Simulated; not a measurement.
# Ag3BAs3, a composed functional: a self-consistent calculation at fixed positions

Program: an electronic-structure code (development build), plane waves with its own PAW datasets. The cell is a known structure type with other elements put in, at an estimated volume. It was generated, and needn't be a real material.

## Input

Lengths are in Å, energies in eV and positions fractional. Keys for the starting density, mixing and convergence are left out.

```yaml
crystal:
  lattice:
    - [5.61417, 3.241343, 1.281712]
    - [-5.61417, 3.241343, 1.281712]
    - [0.0, -6.482686, 1.281712]
  atoms:
    - { symbol: Ag, position: [0.5005, 0.4995, 0.0] }
    - { symbol: Ag, position: [0.0, 0.5005, 0.4995] }
    - { symbol: Ag, position: [0.4995, 0.0, 0.5005] }
    - { symbol: B, position: [0.0, 0.0, 0.0] }
    - { symbol: As, position: [0.862, 0.138, 0.0] }
    - { symbol: As, position: [0.0, 0.862, 0.138] }
    - { symbol: As, position: [0.138, 0.0, 0.862] }
kpoints:
  mp_grid: { grid: [3, 3, 3], shift: [0, 0, 0] }
magnetization:
  spin_polarized: false
scf:
  occupations: { method: fermi_dirac }
hamiltonian:
  pseudopotentials: { kind: paw }
  xc: { preset: r2scan0, exx: 0.365 }
basis:
  ecutwfc: 500
```

## Result

The hybrid ran on the mesh above. Its free energy and density were then corrected to a 5×5×5 mesh, by adding the change that an r2SCAN run showed between the two meshes.

- Free energy: -37543.9747 eV per cell, -5363.4250 eV per atom (its zero depends on the PAW datasets)
- Valence electrons: 105
- k-points at the start of the run: 6
- Spin: not polarised

Electrons near each atom are the smooth valence density's integral over a sphere (radii in Å: Ag 1.40, B 1.15, As 1.40). The spheres may overlap, only waves up to 11 Å⁻¹ are summed, and the values aren't ionic charges.

| Atom | Electrons |
|---|---|
| Ag 1 | 18.13 |
| Ag 2 | 18.13 |
| Ag 3 | 18.13 |
| B 4 | 6.05 |
| As 5 | 14.87 |
| As 6 | 14.87 |
| As 7 | 14.87 |

Long-wave Fourier components of the smooth valence density, as its integral over the cell times exp(-iG·r), in electrons:

| h k l | d, Å | Re | Im |
|---|---|---|---|
| 1 -1 0 | 5.614 | 0.63 | -7.34 |
| 0 1 -1 | 5.614 | 0.63 | -7.34 |
| 1 0 -1 | 5.614 | 0.63 | 7.34 |
| 0 0 1 | 3.576 | 13.3 | 0.00 |
| 0 1 0 | 3.576 | 13.3 | 0.00 |
| 1 0 0 | 3.576 | 13.3 | 0.00 |
| 1 -2 1 | 3.241 | -19.2 | 0.00 |
| 2 -1 -1 | 3.241 | -19.2 | 0.00 |
| 1 1 -2 | 3.241 | -19.2 | 0.00 |
| 1 1 -1 | 3.016 | 46.4 | 0.00 |
| 1 -1 1 | 3.016 | 46.4 | 0.00 |
| 1 -1 -1 | 3.016 | 46.4 | 0.00 |
| 2 -2 0 | 2.807 | 25.5 | -22.1 |
| 0 2 -2 | 2.807 | 25.5 | -22.1 |

This state isn't known to be the ground state.
